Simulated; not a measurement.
# In2Al4Tl2, PBE: a self-consistent calculation at fixed positions

Program: an electronic-structure code (development build), plane waves with its own PAW datasets. The cell is a known structure type with other elements put in, then strained and with its atoms displaced. It was generated, and needn't be a real material.

## Input

Lengths are in Å, energies in eV and positions fractional. Keys for the starting density, mixing and convergence are left out.

```yaml
crystal:
  lattice:
    - [-3.845584, 3.849911, 3.222963]
    - [3.822575, -3.807898, 3.146227]
    - [3.771172, 3.733486, -3.173382]
  atoms:
    - { symbol: In, position: [0.796569, 0.280528, 0.525872] }
    - { symbol: In, position: [0.293305, 0.761407, 0.482313] }
    - { symbol: Al, position: [0.673231, 0.180736, 0.841809] }
    - { symbol: Al, position: [0.163604, 0.364744, 0.483732] }
    - { symbol: Al, position: [0.297136, 0.822661, 0.166534] }
    - { symbol: Al, position: [0.86281, 0.675077, 0.509718] }
    - { symbol: Tl, position: [0.268235, 0.267517, 0.971737] }
    - { symbol: Tl, position: [0.745323, 0.750589, 0.015332] }
kpoints:
  mp_grid: { grid: [4, 4, 4], shift: [0.5, 0.5, 0.0] }
magnetization:
  spin_polarized: false
scf:
  occupations: { method: fermi_dirac }
  lower_state_search: "off"
hamiltonian:
  pseudopotentials: { kind: paw }
  xc: pbe
basis:
  ecutwfc: 420
```

## Result

- Free energy: -36224.3197 eV per cell, -4528.0400 eV per atom (its zero depends on the PAW datasets)
- Energy extrapolated to zero smearing: -36224.2609 eV per cell
- Valence electrons: 64
- k-points at the start of the run: 32
- Spin: not polarised

Electrons near each atom are the smooth valence density's integral over a sphere (radii in Å: In 1.40, Al 1.40, Tl 1.40). The spheres may overlap, only waves up to 11 Å⁻¹ are summed, and the values aren't ionic charges.

| Atom | Electrons |
|---|---|
| In 1 | 12.01 |
| In 2 | 12.22 |
| Al 3 | 2.12 |
| Al 4 | 2.45 |
| Al 5 | 2.31 |
| Al 6 | 2.07 |
| Tl 7 | 11.30 |
| Tl 8 | 11.30 |

Long-wave Fourier components of the smooth valence density, as its integral over the cell times exp(-iG·r), in electrons:

| h k l | d, Å | Re | Im |
|---|---|---|---|
| 1 -1 0 | 5.418 | -2.69 | 3.21 |
| 0 0 1 | 5.313 | -2.33 | 1.26 |
| 1 0 0 | 4.908 | -0.56 | -0.29 |
| 1 0 -1 | 4.896 | -1.39 | 0.10 |
| 0 1 0 | 4.863 | -2.69 | 0.43 |
| 0 1 -1 | 4.846 | -5.04 | 0.21 |
| 1 -1 -1 | 3.796 | 32.8 | -2.82 |
| 1 -1 1 | 3.791 | 33.0 | -2.37 |
| 1 1 -1 | 3.184 | -26.5 | 7.91 |
| 2 -1 0 | 3.031 | 0.56 | -0.14 |
| 2 -1 -1 | 3.029 | -7.18 | 1.13 |
| 1 -2 0 | 2.999 | -0.10 | -0.28 |
| 1 -2 1 | 2.994 | -0.61 | -0.07 |
| 1 0 1 | 2.986 | -2.79 | 0.65 |

This state isn't known to be the ground state.
